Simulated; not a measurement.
# Ag5Ba2LaS6, a composed functional: a self-consistent calculation at fixed positions

Program: an electronic-structure code (development build), plane waves with its own PAW datasets. The cell is strained, with displaced atoms. It was generated, and needn't be a real material. It carries a charge of -1 e.

## Input

Lengths are in Å, energies in eV and positions fractional. Keys for the starting density, mixing and convergence are left out.

```yaml
crystal:
  lattice:
    - [0.000333, 4.253574, -3.3e-05]
    - [6.994771, -2.126239, 0.00034]
    - [0.945177, 0.000161, -11.238594]
  atoms:
    - { symbol: Ag, position: [0.038996, 0.04866, 0.761386] }
    - { symbol: Ag, position: [0.009129, 0.947976, 0.245014] }
    - { symbol: Ag, position: [0.991362, 0.973974, 0.991516] }
    - { symbol: Ba, position: [0.271337, 0.504012, 0.28185] }
    - { symbol: Ba, position: [0.778528, 0.504899, 0.69101] }
    - { symbol: La, position: [0.463615, 0.009544, 0.507548] }
    - { symbol: S, position: [0.186611, 0.302694, 0.897777] }
    - { symbol: S, position: [0.776236, 0.692433, 0.094209] }
    - { symbol: S, position: [0.172198, 0.266505, 0.564458] }
    - { symbol: S, position: [0.822578, 0.706166, 0.452816] }
    - { symbol: Ag, position: [0.317521, 0.694327, 0.957072] }
    - { symbol: Ag, position: [0.616857, 0.301462, 0.060579] }
    - { symbol: S, position: [0.404715, 0.82647, 0.743723] }
    - { symbol: S, position: [0.594645, 0.146468, 0.237799] }
kpoints:
  mp_grid: { grid: [5, 3, 2], shift: [0.5, 0.5, 0.0] }
magnetization:
  spin_polarized: false
scf:
  occupations: { method: fermi_dirac }
  lower_state_search: "off"
hamiltonian:
  pseudopotentials: { kind: paw }
  xc:
    exchange: { pbe: { weight: 1.0, kappa: 0.86, mu: 0.1026 } }
    correlation: { pbe: { weight: 1.0, beta: 0.0368 } }
total_charge: -1
basis:
  ecutwfc: 420
```

## Result

- Free energy: -60682.5977 eV per cell, -4334.4713 eV per atom (its zero depends on the PAW datasets)
- Energy extrapolated to zero smearing: -60682.5419 eV per cell
- Valence electrons: 163
- k-points at the start of the run: 16
- Spin: not polarised

Electrons near each atom are the smooth valence density's integral over a sphere (radii in Å: Ag 1.40, Ba 1.40, La 1.40, S 1.32). The spheres may overlap, only waves up to 11 Å⁻¹ are summed, and the values aren't ionic charges.

| Atom | Electrons |
|---|---|
| Ag 1 | 18.18 |
| Ag 2 | 18.11 |
| Ag 3 | 18.32 |
| Ba 4 | 7.38 |
| Ba 5 | 7.41 |
| La 6 | 8.24 |
| S 7 | 5.35 |
| S 8 | 5.51 |
| S 9 | 5.40 |
| S 10 | 5.30 |
| Ag 11 | 18.07 |
| Ag 12 | 18.19 |
| S 13 | 5.36 |
| S 14 | 5.50 |

Long-wave Fourier components of the smooth valence density, as the integral over the cell of the density times exp(-iG·r), in electrons:

| h k l | d, Å | Re | Im |
|---|---|---|---|
| 0 0 1 | 11.239 | 38.6 | -0.09 |
| 0 1 0 | 6.970 | 32.0 | 3.22 |
| 0 1 1 | 6.159 | 3.47 | 4.56 |
| 0 1 -1 | 5.713 | 2.36 | 1.25 |
| 0 0 2 | 5.619 | 7.07 | -4.35 |
| 0 1 2 | 4.566 | -27.9 | 7.62 |
| 0 1 -2 | 4.206 | 1.90 | 0.08 |
| 1 0 0 | 4.069 | 20.8 | -8.43 |
| 1 -1 0 | 4.068 | 26.4 | -10.6 |
| 1 0 1 | 3.856 | 14.9 | 2.31 |
| 1 -1 -1 | 3.856 | 16.7 | -1.27 |
| 1 0 -1 | 3.796 | -7.26 | -7.03 |
| 1 -1 1 | 3.796 | -6.35 | -0.94 |
| 0 0 3 | 3.746 | 21.3 | 2.90 |

This state isn't known to be the ground state.
